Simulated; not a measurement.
# B4Tm2C4GeRbI3, PBE: a self-consistent calculation at fixed positions

Program: an electronic-structure code (development build), plane waves with its own PAW datasets. The cell is a stack of two films. It was generated, and needn't be a real material.

## Input

Lengths are in Å, energies in eV and positions fractional. Keys for the starting density, mixing and convergence are left out.

```yaml
crystal:
  lattice:
    - [5.627149, 0.003817, 0.088534]
    - [-0.003817, -5.465271, 0.005742]
    - [0.162514, -0.010541, 10.15013]
  atoms:
    - { symbol: B, position: [0.470165, 0.051876, 0.224505] }
    - { symbol: B, position: [0.969651, 0.850905, 0.226797] }
    - { symbol: B, position: [0.749993, 0.34646, 0.222046] }
    - { symbol: B, position: [0.255771, 0.566242, 0.223578] }
    - { symbol: Tm, position: [0.605615, 0.707774, 0.074237] }
    - { symbol: Tm, position: [0.094246, 0.169513, 0.073291] }
    - { symbol: C, position: [0.255, 0.860022, 0.219502] }
    - { symbol: C, position: [0.766887, 0.050975, 0.234535] }
    - { symbol: C, position: [0.946492, 0.549272, 0.227072] }
    - { symbol: C, position: [0.448294, 0.351101, 0.216489] }
    - { symbol: Ge, position: [0.963476, 0.790745, 0.78643] }
    - { symbol: Rb, position: [0.464464, 0.307159, 0.475342] }
    - { symbol: I, position: [0.978469, 0.290195, 0.801996] }
    - { symbol: I, position: [0.45449, 0.814505, 0.798834] }
    - { symbol: I, position: [0.94219, 0.812425, 0.471472] }
kpoints:
  mp_grid: { grid: [3, 4, 2], shift: [0.5, 0.5, 0.0] }
magnetization:
  spin_polarized: false
scf:
  occupations: { method: gaussian, width: 0.1536 }
  lower_state_search: "off"
hamiltonian:
  pseudopotentials: { kind: paw }
  xc: pbe
basis:
  ecutwfc: 420
```

## Result

- Free energy: -57553.0206 eV per cell, -3836.8680 eV per atom (its zero depends on the PAW datasets)
- Energy extrapolated to zero smearing: -57552.8152 eV per cell
- Valence electrons: 148
- k-points at the start of the run: 12
- Spin: not polarised

Electrons near each atom are the smooth valence density's integral over a sphere (radii in Å: B 1.15, Tm 1.40, C 1.06, Ge 1.40, Rb 1.40, I 1.40). The spheres may overlap, only waves up to 11 Å⁻¹ are summed, and the values aren't ionic charges.

| Atom | Electrons |
|---|---|
| B 1 | 3.44 |
| B 2 | 3.65 |
| B 3 | 3.51 |
| B 4 | 3.40 |
| Tm 5 | 20.97 |
| Tm 6 | 21.01 |
| C 7 | 4.21 |
| C 8 | 4.11 |
| C 9 | 4.04 |
| C 10 | 4.10 |
| Ge 11 | 12.74 |
| Rb 12 | 7.50 |
| I 13 | 15.18 |
| I 14 | 15.17 |
| I 15 | 15.08 |

Long-wave Fourier components of the smooth valence density, as its integral over the cell times exp(-iG·r), in electrons:

| h k l | d, Å | Re | Im |
|---|---|---|---|
| 0 0 1 | 10.146 | 32.6 | -6.41 |
| 1 0 0 | 5.625 | 20.2 | 5.49 |
| 0 1 0 | 5.465 | 12.9 | 19.7 |
| 0 0 2 | 5.073 | -11.7 | -10.0 |
| 1 0 1 | 4.987 | -2.33 | 7.06 |
| 1 0 -1 | 4.855 | -3.46 | -12.5 |
| 0 1 1 | 4.816 | -6.44 | -0.81 |
| 0 1 -1 | 4.807 | 10.3 | -4.98 |
| 1 -1 0 | 3.923 | 29.0 | 12.6 |
| 1 1 0 | 3.917 | -7.30 | -24.1 |
| 1 0 2 | 3.828 | -4.39 | 10.0 |
| 0 1 2 | 3.722 | -4.11 | -2.23 |
| 0 1 -2 | 3.714 | 5.60 | -2.87 |
| 1 0 -2 | 3.709 | -2.40 | -4.88 |

This state isn't known to be the ground state.
